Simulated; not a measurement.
# Sr3Ru3O9, r2SCAN: a self-consistent calculation at fixed positions

Program: an electronic-structure code (development build), plane waves with its own PAW datasets. The cell is a known structure type with other elements put in, at an estimated volume. It was generated, and needn't be a real material.

## Input

Lengths are in Å, energies in eV and positions fractional. Keys for the starting density, mixing and convergence are left out.

```yaml
crystal:
  lattice:
    - [2.813363, 4.872885, 0.0]
    - [-2.813363, 4.872885, 0.0]
    - [0.0, -3.24859, 7.045873]
  atoms:
    - { symbol: Sr, position: [0.0, 0.0, 0.0] }
    - { symbol: Ru, position: [0.5, 0.5, 0.5] }
    - { symbol: Sr, position: [0.218, 0.218, 0.654] }
    - { symbol: Sr, position: [0.782, 0.782, 0.346] }
    - { symbol: O, position: [0.5, 0.5, 0.0] }
    - { symbol: O, position: [0.0, 0.5, 0.0] }
    - { symbol: O, position: [0.5, 0.0, 0.0] }
    - { symbol: Ru, position: [0.367, 0.367, 0.101] }
    - { symbol: Ru, position: [0.633, 0.633, 0.899] }
    - { symbol: O, position: [0.7335, 0.1995, 0.6665] }
    - { symbol: O, position: [0.7335, 0.7335, 0.6665] }
    - { symbol: O, position: [0.1995, 0.7335, 0.6665] }
    - { symbol: O, position: [0.2665, 0.8005, 0.3335] }
    - { symbol: O, position: [0.8005, 0.2665, 0.3335] }
    - { symbol: O, position: [0.2665, 0.2665, 0.3335] }
kpoints:
  mp_grid: { grid: [4, 4, 3], shift: [0.5, 0.5, 0.5] }
magnetization:
  spin_polarized: false
scf:
  occupations: { method: fermi_dirac }
  lower_state_search: "off"
hamiltonian:
  pseudopotentials: { kind: paw }
  xc: r2scan
basis:
  ecutwfc: 500
```

## Result

- Free energy: -33454.7624 eV per cell, -2230.3175 eV per atom (its zero depends on the PAW datasets)
- Energy extrapolated to zero smearing: -33454.5895 eV per cell
- Valence electrons: 132
- k-points at the start of the run: 16
- Spin: not polarised

Electrons near each atom are the smooth valence density's integral over a sphere (radii in Å: Sr 1.40, Ru 1.40, O 0.95). The spheres may overlap, only waves up to 11 Å⁻¹ are summed, and the values aren't ionic charges.

| Atom | Electrons |
|---|---|
| Sr 1 | 7.99 |
| Ru 2 | 15.25 |
| Sr 3 | 7.99 |
| Sr 4 | 7.99 |
| O 5 | 5.97 |
| O 6 | 5.97 |
| O 7 | 5.97 |
| Ru 8 | 16.38 |
| Ru 9 | 16.38 |
| O 10 | 5.58 |
| O 11 | 5.58 |
| O 12 | 5.58 |
| O 13 | 5.58 |
| O 14 | 5.58 |
| O 15 | 5.58 |

Long-wave Fourier components of the smooth valence density, as the integral over the cell of the density times exp(-iG·r), in electrons:

| h k l | d, Å | Re | Im |
|---|---|---|---|
| 0 0 1 | 7.046 | 7.16 | 0.00 |
| 1 1 -1 | 4.748 | -24.1 | 0.00 |
| 0 1 0 | 4.748 | -24.1 | 0.00 |
| 1 0 0 | 4.748 | -24.1 | 0.00 |
| 1 1 0 | 4.425 | 8.03 | 0.00 |
| 0 1 -1 | 4.425 | 8.03 | 0.00 |
| 1 0 -1 | 4.425 | 8.03 | 0.00 |
| 1 1 -2 | 3.582 | -11.5 | 0.00 |
| 0 1 1 | 3.582 | -11.5 | 0.00 |
| 1 0 1 | 3.582 | -11.5 | 0.00 |
| 0 0 2 | 3.523 | 18.3 | 0.00 |
| 1 1 1 | 3.193 | -0.09 | 0.00 |
| 0 1 -2 | 3.193 | -0.09 | 0.00 |
| 1 0 -2 | 3.193 | -0.09 | 0.00 |

This state isn't known to be the ground state.
